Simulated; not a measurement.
# VMoO2, r2SCANh: a self-consistent calculation at fixed positions

Program: an electronic-structure code (development build), plane waves with its own PAW datasets. The cell is a known structure type with other elements put in, at an estimated volume. It was generated, and needn't be a real material.

## Input

Lengths are in Å, energies in eV and positions fractional. Keys for the starting density, mixing and convergence are left out.

```yaml
crystal:
  lattice:
    - [1.45343559, 2.51742437, 0.0]
    - [-1.45343559, 2.51742437, 0.0]
    - [0.0, -1.67827956, 5.29449536]
  atoms:
    - { symbol: V, position: [0.5, 0.5, 0.5], spin: 2.0 }
    - { symbol: Mo, position: [0.0, 0.0, 0.0], spin: -2.0 }
    - { symbol: O, position: [0.235, 0.235, 0.705], spin: 0.0 }
    - { symbol: O, position: [0.765, 0.765, 0.295], spin: 0.0 }
kpoints:
  mp_grid: { grid: [7, 7, 4], shift: [0, 0, 0] }
magnetization:
  spin_polarized: true
scf:
  occupations: { method: fermi_dirac, width: 0.0281 }
hamiltonian:
  pseudopotentials: { kind: paw }
  xc: r2scanh
basis:
  ecutwfc: 500
```

## Result

- Free energy: -9020.4677 eV per cell, -2255.1169 eV per atom (its zero depends on the PAW datasets)
- Energy extrapolated to zero smearing: -9020.4674 eV per cell
- Valence electrons: 39
- k-points at the start of the run: 60
- Spin: collinear
- Total spin moment of the cell: about 2.7 μB

Electrons near each atom are the smooth valence density's integral over a sphere (radii in Å: V 1.40, Mo 1.40, O 0.95). The spheres may overlap, only waves up to 11 Å⁻¹ are summed, and the values aren't ionic charges. The spin moments are the program's own, from other spheres that don't overlap.

| Atom | Electrons | Spin moment, μB |
|---|---|---|
| V 1 | 13.25 | 2.05 |
| Mo 2 | 12.66 | -0.09 |
| O 3 | 5.87 | 0.08 |
| O 4 | 5.87 | 0.08 |

Long-wave Fourier components of the smooth valence density, as its integral over the cell times exp(-iG·r), in electrons:

| h k l | d, Å | Re | Im |
|---|---|---|---|
| 0 0 1 | 5.295 | -2.78 | 0.00 |
| 0 0 2 | 2.647 | 7.74 | 0.00 |
| 1 1 -1 | 2.486 | -0.51 | 0.00 |
| 0 1 0 | 2.486 | -0.52 | 0.00 |
| 1 0 0 | 2.486 | -0.52 | 0.00 |
| 1 1 0 | 2.400 | 5.51 | 0.00 |
| 0 1 -1 | 2.400 | 5.52 | 0.00 |
| 1 0 -1 | 2.400 | 5.52 | 0.00 |
| 1 1 -2 | 2.126 | 17.2 | 0.00 |
| 0 1 1 | 2.126 | 17.2 | 0.00 |
| 1 0 1 | 2.126 | 17.2 | 0.00 |
| 0 1 -2 | 1.973 | 1.30 | 0.00 |
| 1 0 -2 | 1.973 | 1.30 | 0.00 |
| 1 1 1 | 1.973 | 1.30 | 0.00 |

This state isn't known to be the ground state. A hybrid can settle in a wrong state on a partly filled d or f shell, so these values are doubtful.
